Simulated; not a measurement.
# Sc2Ge2Au2, PBE: a self-consistent calculation at fixed positions

Program: an electronic-structure code (development build), plane waves with its own PAW datasets. The cell is strained, with displaced atoms. It was generated, and needn't be a real material.

## Input

Lengths are in Å, energies in eV and positions fractional. Keys for the starting density, mixing and convergence are left out.

```yaml
crystal:
  lattice:
    - [2.155166, 3.730569, -0.000732]
    - [-2.131919, 3.717148, -0.026267]
    - [0.040576, -0.02477, 6.865262]
  atoms:
    - { symbol: Sc, position: [0.970475, 0.993705, 0.986856] }
    - { symbol: Sc, position: [0.002222, 0.019946, 0.493028] }
    - { symbol: Ge, position: [0.321882, 0.330761, 0.297261] }
    - { symbol: Ge, position: [0.698249, 0.627581, 0.801384] }
    - { symbol: Au, position: [0.299954, 0.36722, 0.701089] }
    - { symbol: Au, position: [0.655648, 0.628844, 0.206821] }
kpoints:
  mp_grid: { grid: [5, 5, 3], shift: [0.0, 0.5, 0.5] }
magnetization:
  spin_polarized: false
scf:
  occupations: { method: fermi_dirac }
  lower_state_search: "off"
hamiltonian:
  pseudopotentials: { kind: paw }
  xc: pbe
basis:
  ecutwfc: 420
```

## Result

- Free energy: -39164.0732 eV per cell, -6527.3455 eV per atom (its zero depends on the PAW datasets)
- Energy extrapolated to zero smearing: -39164.0468 eV per cell
- Valence electrons: 88
- k-points at the start of the run: 38
- Spin: not polarised

Electrons near each atom are the smooth valence density's integral over a sphere (radii in Å: Sc 1.40, Ge 1.40, Au 1.40). The spheres may overlap, only waves up to 11 Å⁻¹ are summed, and the values aren't ionic charges.

| Atom | Electrons |
|---|---|
| Sc 1 | 9.59 |
| Sc 2 | 9.56 |
| Ge 3 | 13.25 |
| Ge 4 | 13.31 |
| Au 5 | 18.11 |
| Au 6 | 18.12 |

Long-wave Fourier components of the smooth valence density, as the integral over the cell of the density times exp(-iG·r), in electrons:

| h k l | d, Å | Re | Im |
|---|---|---|---|
| 0 0 1 | 6.865 | -0.30 | 0.10 |
| 1 0 0 | 3.725 | -5.38 | 0.12 |
| 1 1 0 | 3.724 | -6.40 | -1.65 |
| 0 1 0 | 3.705 | -16.7 | -2.55 |
| 0 0 2 | 3.432 | -24.8 | -0.32 |
| 1 0 1 | 3.284 | 2.92 | 18.1 |
| 1 1 -1 | 3.283 | 7.23 | -7.50 |
| 0 1 -1 | 3.280 | -2.71 | 12.7 |
| 1 0 -1 | 3.265 | -4.02 | 9.03 |
| 1 1 1 | 3.263 | -4.60 | -11.4 |
| 0 1 1 | 3.242 | 1.56 | 9.83 |
| 0 1 -2 | 2.536 | 30.1 | -1.94 |
| 1 1 -2 | 2.533 | 23.0 | 1.99 |
| 1 0 2 | 2.533 | 21.1 | 3.55 |

This state isn't known to be the ground state.
